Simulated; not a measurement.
# Se2Gd2, PBE: a self-consistent calculation at fixed positions

Program: an electronic-structure code (development build), plane waves with its own PAW datasets. The cell is a known structure type with other elements put in, then strained and with its atoms displaced. It was generated, and needn't be a real material.

## Input

Lengths are in Å, energies in eV and positions fractional. Keys for the starting density, mixing and convergence are left out.

```yaml
crystal:
  lattice:
    - [1.966964, 3.469467, 0.015994]
    - [-1.994821, 3.485551, -0.014783]
    - [0.051611, 0.001173, 6.712038]
  atoms:
    - { symbol: Se, position: [0.070616, 0.990315, 0.000315] }
    - { symbol: Se, position: [0.94602, 0.050931, 0.506783] }
    - { symbol: Gd, position: [0.385606, 0.304758, 0.228618] }
    - { symbol: Gd, position: [0.704241, 0.625927, 0.741766] }
kpoints:
  mp_grid: { grid: [5, 5, 3], shift: [0.5, 0.0, 0.5] }
magnetization:
  spin_polarized: false
scf:
  occupations: { method: fermi_dirac }
  lower_state_search: "off"
hamiltonian:
  pseudopotentials: { kind: paw }
  xc: pbe
basis:
  ecutwfc: 420
```

## Result

- Free energy: -29595.3221 eV per cell, -7398.8305 eV per atom (its zero depends on the PAW datasets)
- Energy extrapolated to zero smearing: -29594.5251 eV per cell
- Valence electrons: 68
- k-points at the start of the run: 38
- Spin: not polarised

Electrons near each atom are the smooth valence density's integral over a sphere (radii in Å: Se 1.40, Gd 1.40). The spheres may overlap, only waves up to 11 Å⁻¹ are summed, and the values aren't ionic charges.

| Atom | Electrons |
|---|---|
| Se 1 | 15.32 |
| Se 2 | 15.31 |
| Gd 3 | 16.01 |
| Gd 4 | 16.04 |

Long-wave Fourier components of the smooth valence density, as its integral over the cell times exp(-iG·r), in electrons:

| h k l | d, Å | Re | Im |
|---|---|---|---|
| 0 0 1 | 6.711 | 1.32 | 0.72 |
| 1 1 0 | 3.477 | 13.0 | -3.60 |
| 0 1 0 | 3.454 | 10.9 | -5.78 |
| 1 0 0 | 3.430 | 9.72 | 2.42 |
| 0 0 2 | 3.356 | 0.81 | -5.33 |
| 1 1 1 | 3.088 | 18.4 | -3.38 |
| 0 1 -1 | 3.088 | 18.1 | 5.99 |
| 1 1 -1 | 3.087 | -20.5 | -1.70 |
| 1 0 1 | 3.071 | -18.9 | -4.58 |
| 0 1 1 | 3.055 | -17.0 | -1.10 |
| 1 0 -1 | 3.038 | 16.0 | -15.3 |
| 0 1 -2 | 2.423 | 28.6 | -1.23 |
| 1 1 2 | 2.415 | 26.2 | -3.09 |
| 1 0 2 | 2.415 | 25.3 | -2.50 |

This state isn't known to be the ground state.
